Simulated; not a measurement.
# Sr2N4H8, PBE: a self-consistent calculation at fixed positions

Program: an electronic-structure code (development build), plane waves with its own PAW datasets. The cell is a slab in vacuum. It was generated, and needn't be a real material.

## Input

Lengths are in Å, energies in eV and positions fractional. Keys for the starting density, mixing and convergence are left out.

```yaml
crystal:
  lattice:
    - [5.621376, 0.0, 0.0]
    - [2.791644, 6.284389, 0.0]
    - [0.0, 0.0, 22.74605757]
  atoms:
    - { symbol: Sr, position: [0.012202, 0.971578, 0.39832713] }
    - { symbol: Sr, position: [0.913843, 0.182034, 0.57038852] }
    - { symbol: "N", position: [0.402748, 0.191167, 0.56873545] }
    - { symbol: "N", position: [0.098622, 0.797528, 0.51680224] }
    - { symbol: "N", position: [0.512134, 0.971835, 0.39894988] }
    - { symbol: "N", position: [0.817619, 0.36268, 0.45509425] }
    - { symbol: H, position: [0.923936, 0.463258, 0.47067314] }
    - { symbol: H, position: [0.51307, 0.992285, 0.4487098] }
    - { symbol: H, position: [0.613067, 0.450708, 0.47009089] }
    - { symbol: H, position: [0.640494, 0.724119, 0.60167287] }
    - { symbol: H, position: [0.998779, 0.695716, 0.50204546] }
    - { symbol: H, position: [0.488619, 0.036607, 0.59545865] }
    - { symbol: H, position: [0.313484, 0.692715, 0.50107019] }
    - { symbol: H, position: [0.414075, 0.170663, 0.51963373] }
kpoints:
  mp_grid: { grid: [4, 3, 1], shift: [0.0, 0.5, 0.0] }
magnetization:
  spin_polarized: false
scf:
  occupations: { method: fermi_dirac }
hamiltonian:
  pseudopotentials: { kind: paw }
  xc: pbe
basis:
  ecutwfc: 420
```

## Result

- Free energy: -8749.5959 eV per cell, -624.9711 eV per atom (its zero depends on the PAW datasets)
- Energy extrapolated to zero smearing: -8749.4277 eV per cell
- Valence electrons: 48
- k-points at the start of the run: 7
- Spin: not polarised

Electrons near each atom are the smooth valence density's integral over a sphere (radii in Å: Sr 1.40, N 1.02, H 0.66). The spheres may overlap, only waves up to 11 Å⁻¹ are summed, and the values aren't ionic charges.

| Atom | Electrons |
|---|---|
| Sr 1 | 7.93 |
| Sr 2 | 7.93 |
| N 3 | 4.92 |
| N 4 | 4.88 |
| N 5 | 4.61 |
| N 6 | 4.93 |
| H 7 | 0.78 |
| H 8 | 0.79 |
| H 9 | 0.81 |
| H 10 | 0.49 |
| H 11 | 0.82 |
| H 12 | 0.76 |
| H 13 | 0.73 |
| H 14 | 0.79 |

Long-wave Fourier components of the smooth valence density, as its integral over the cell times exp(-iG·r), in electrons:

| h k l | d, Å | Re | Im |
|---|---|---|---|
| 0 0 1 | 22.746 | -42.6 | -2.71 |
| 0 0 2 | 11.373 | 28.4 | 3.40 |
| 0 0 3 | 7.582 | -10.9 | -1.32 |
| 0 1 0 | 6.284 | 15.3 | -7.16 |
| 0 1 1 | 6.057 | -8.23 | 2.65 |
| 0 1 -1 | 6.057 | -16.4 | 10.3 |
| 0 0 4 | 5.686 | -3.85 | -2.57 |
| 0 1 2 | 5.500 | -2.16 | 0.66 |
| 0 1 -2 | 5.500 | 11.5 | -9.68 |
| 1 0 0 | 5.137 | 8.04 | 2.87 |
| 1 1 0 | 5.126 | 7.75 | -2.90 |
| 1 0 1 | 5.011 | -6.65 | -3.63 |
| 1 0 -1 | 5.011 | -8.40 | -1.30 |
| 1 1 1 | 5.000 | -7.93 | 1.16 |

This state isn't known to be the ground state.
